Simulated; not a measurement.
# Sb6Ta4, r2SCAN: a self-consistent calculation at fixed positions

Program: an electronic-structure code (development build), plane waves with its own PAW datasets. The cell is a known structure type with other elements put in, at an estimated volume. It was generated, and needn't be a real material.

## Input

Lengths are in Å, energies in eV and positions fractional. Keys for the starting density, mixing and convergence are left out.

```yaml
crystal:
  lattice:
    - [0.0, 3.381067, 0.0]
    - [0.359119, -1.690534, 6.984212]
    - [9.901836, -1.690534, 0.0]
  atoms:
    - { symbol: Sb, position: [0.10522, 0.23811, 0.97233] }
    - { symbol: Sb, position: [0.89478, 0.76189, 0.02767] }
    - { symbol: Ta, position: [0.2301, 0.07108, 0.38912] }
    - { symbol: Ta, position: [0.7699, 0.92892, 0.61088] }
    - { symbol: Ta, position: [0.41688, 0.97715, 0.85661] }
    - { symbol: Ta, position: [0.58312, 0.02285, 0.14339] }
    - { symbol: Sb, position: [0.18734, 0.66164, 0.71304] }
    - { symbol: Sb, position: [0.81266, 0.33836, 0.28696] }
    - { symbol: Sb, position: [0.43128, 0.22389, 0.63867] }
    - { symbol: Sb, position: [0.56872, 0.77611, 0.36133] }
kpoints:
  mp_grid: { grid: [6, 3, 2], shift: [0.5, 0.5, 0.0] }
magnetization:
  spin_polarized: false
scf:
  occupations: { method: fermi_dirac, width: 0.0583 }
  lower_state_search: "off"
hamiltonian:
  pseudopotentials: { kind: paw }
  xc: r2scan
basis:
  ecutwfc: 500
```

## Result

- Free energy: -78768.5397 eV per cell, -7876.8540 eV per atom (its zero depends on the PAW datasets)
- Energy extrapolated to zero smearing: -78768.4874 eV per cell
- Valence electrons: 142
- k-points at the start of the run: 18
- Spin: not polarised

Electrons near each atom are the smooth valence density's integral over a sphere (radii in Å: Sb 1.40, Ta 1.40). The spheres may overlap, only waves up to 11 Å⁻¹ are summed, and the values aren't ionic charges.

| Atom | Electrons |
|---|---|
| Sb 1 | 13.29 |
| Sb 2 | 13.29 |
| Ta 3 | 11.51 |
| Ta 4 | 11.51 |
| Ta 5 | 11.46 |
| Ta 6 | 11.46 |
| Sb 7 | 13.28 |
| Sb 8 | 13.28 |
| Sb 9 | 13.38 |
| Sb 10 | 13.38 |

Long-wave Fourier components of the smooth valence density, as its integral over the cell times exp(-iG·r), in electrons:

| h k l | d, Å | Re | Im |
|---|---|---|---|
| 0 0 1 | 9.889 | -0.42 | 0.00 |
| 0 1 0 | 6.984 | 35.1 | 0.00 |
| 0 1 1 | 5.848 | -5.10 | 0.00 |
| 0 1 -1 | 5.572 | 6.27 | 0.00 |
| 0 0 2 | 4.944 | -4.05 | 0.00 |
| 0 1 2 | 4.137 | 9.63 | 0.00 |
| 0 1 -2 | 3.941 | 10.4 | 0.00 |
| 0 2 0 | 3.492 | -22.7 | 0.00 |
| 0 2 1 | 3.347 | 8.00 | 0.00 |
| 0 0 3 | 3.296 | 39.3 | 0.00 |
| 1 0 0 | 3.248 | -5.65 | 0.00 |
| 1 -1 -1 | 3.248 | -5.66 | 0.00 |
| 0 2 -1 | 3.241 | -14.6 | 0.00 |
| 1 0 -1 | 3.235 | -6.49 | 0.00 |

This state isn't known to be the ground state.
